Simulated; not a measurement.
# Cu2La2Se2O2, a composed functional: a self-consistent calculation at fixed positions

Program: an electronic-structure code (development build), plane waves with its own PAW datasets. The cell is disordered. It was generated, and needn't be a real material.

## Input

Lengths are in Å, energies in eV and positions fractional. Keys for the starting density, mixing and convergence are left out.

```yaml
crystal:
  lattice:
    - [5.171231, -0.356212, -0.535982]
    - [0.189692, 4.910376, 0.261993]
    - [0.160213, -0.199482, 5.818829]
  atoms:
    - { symbol: Cu, position: [0.432121, 0.15169, 0.473116] }
    - { symbol: Cu, position: [0.224849, 0.09439, 0.007702] }
    - { symbol: La, position: [0.594637, 0.674084, 0.242939] }
    - { symbol: La, position: [0.248396, 0.605206, 0.724875] }
    - { symbol: Se, position: [0.894536, 0.08634, 0.653738] }
    - { symbol: Se, position: [0.879744, 0.19379, 0.249563] }
    - { symbol: O, position: [0.815485, 0.752408, 0.862586] }
    - { symbol: O, position: [0.094959, 0.874693, 0.363214] }
kpoints:
  mp_grid: { grid: [4, 4, 3], shift: [0.5, 0.5, 0.5] }
magnetization:
  spin_polarized: false
scf:
  occupations: { method: gaussian, width: 0.275 }
  lower_state_search: "off"
hamiltonian:
  pseudopotentials: { kind: paw }
  xc: { exchange: { pbe: 0.42, rpw86: 0.58 }, correlation: vwn5 }
total_charge: 2
basis:
  ecutwfc: 420
```

## Result

- Free energy: -38278.7053 eV per cell, -4784.8382 eV per atom (its zero depends on the PAW datasets)
- Energy extrapolated to zero smearing: -38278.6125 eV per cell
- Valence electrons: 102
- k-points at the start of the run: 24
- Spin: not polarised

Electrons near each atom are the smooth valence density's integral over a sphere (radii in Å: Cu 1.40, La 1.40, Se 1.40, O 0.95). The spheres may overlap, only waves up to 11 Å⁻¹ are summed, and the values aren't ionic charges.

| Atom | Electrons |
|---|---|
| Cu 1 | 18.37 |
| Cu 2 | 18.36 |
| La 3 | 8.11 |
| La 4 | 8.10 |
| Se 5 | 15.04 |
| Se 6 | 15.16 |
| O 7 | 5.52 |
| O 8 | 5.58 |

Long-wave Fourier components of the smooth valence density, as its integral over the cell times exp(-iG·r), in electrons:

| h k l | d, Å | Re | Im |
|---|---|---|---|
| 0 0 1 | 5.808 | -8.61 | -6.37 |
| 1 0 0 | 5.194 | 8.64 | -7.33 |
| 0 1 0 | 4.917 | 35.3 | -23.2 |
| 1 0 -1 | 4.019 | 6.04 | -12.3 |
| 0 1 1 | 3.786 | -11.9 | 5.99 |
| 1 0 1 | 3.739 | 12.9 | -3.26 |
| 0 1 -1 | 3.721 | 4.98 | 10.3 |
| 1 -1 0 | 3.633 | 13.9 | -4.81 |
| 1 1 0 | 3.512 | 5.00 | -8.11 |
| 1 -1 -1 | 3.172 | 18.1 | -4.90 |
| 1 1 -1 | 3.055 | 7.34 | -19.5 |
| 1 -1 1 | 2.996 | 8.80 | 3.12 |
| 1 1 1 | 2.958 | -18.6 | -23.2 |
| 0 0 2 | 2.904 | 4.56 | 0.57 |

This state isn't known to be the ground state.
